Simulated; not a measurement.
# Tl2Se4Sn2, r2SCAN: a self-consistent calculation at fixed positions

Program: an electronic-structure code (development build), plane waves with its own PAW datasets. The cell is a known structure type with other elements put in, at an estimated volume. It was generated, and needn't be a real material.

## Input

Lengths are in Å, energies in eV and positions fractional. Keys for the starting density, mixing and convergence are left out.

```yaml
crystal:
  lattice:
    - [0.0, 6.365033, 0.0]
    - [6.365033, 0.0, 0.0]
    - [3.182516, 3.182516, -6.106523]
  atoms:
    - { symbol: Tl, position: [0.0, 0.0, 0.0] }
    - { symbol: Tl, position: [0.75, 0.25, 0.5] }
    - { symbol: Se, position: [0.375, 0.38345, 0.75] }
    - { symbol: Se, position: [0.61655, 0.125, 0.25] }
    - { symbol: Se, position: [0.875, 0.86655, 0.75] }
    - { symbol: Se, position: [0.13345, 0.625, 0.25] }
    - { symbol: Sn, position: [0.5, 0.5, 0.0] }
    - { symbol: Sn, position: [0.25, 0.75, 0.5] }
kpoints:
  mp_grid: { grid: [3, 3, 3], shift: [0.0, 0.0, 0.5] }
magnetization:
  spin_polarized: false
scf:
  occupations: { method: methfessel_paxton, width: 0.0396 }
  lower_state_search: "off"
hamiltonian:
  pseudopotentials: { kind: paw }
  xc: r2scan
basis:
  ecutwfc: 500
```

## Result

- Free energy: -56906.9425 eV per cell, -7113.3678 eV per atom (its zero depends on the PAW datasets)
- Energy extrapolated to zero smearing: -56906.9423 eV per cell
- Valence electrons: 118
- k-points at the start of the run: 6
- Spin: not polarised

Electrons near each atom are the smooth valence density's integral over a sphere (radii in Å: Tl 1.40, Se 1.40, Sn 1.40). The spheres may overlap, only waves up to 11 Å⁻¹ are summed, and the values aren't ionic charges.

| Atom | Electrons |
|---|---|
| Tl 1 | 11.33 |
| Tl 2 | 11.33 |
| Se 3 | 15.10 |
| Se 4 | 15.10 |
| Se 5 | 15.10 |
| Se 6 | 15.10 |
| Sn 7 | 12.19 |
| Sn 8 | 12.19 |

Long-wave Fourier components of the smooth valence density, as its integral over the cell times exp(-iG·r), in electrons:

| h k l | d, Å | Re | Im |
|---|---|---|---|
| 0 1 1 | 5.644 | -2.06 | -2.06 |
| 1 0 0 | 5.644 | -2.06 | -2.06 |
| 0 1 0 | 5.644 | -2.06 | 2.06 |
| 1 0 1 | 5.644 | -2.06 | 2.06 |
| 1 1 0 | 3.623 | 35.1 | 48.7 |
| 1 1 2 | 3.623 | 35.1 | -48.7 |
| 1 -1 1 | 3.623 | 35.1 | 48.7 |
| 1 -1 -1 | 3.623 | 35.1 | -48.7 |
| 0 1 2 | 3.429 | -0.20 | 0.20 |
| 1 0 2 | 3.429 | -0.20 | -0.20 |
| 0 1 -1 | 3.429 | -0.20 | -0.20 |
| 1 0 -1 | 3.429 | -0.20 | 0.20 |
| 0 2 1 | 3.183 | -13.2 | 0.00 |
| 2 0 1 | 3.183 | -13.2 | 0.00 |

This state isn't known to be the ground state.
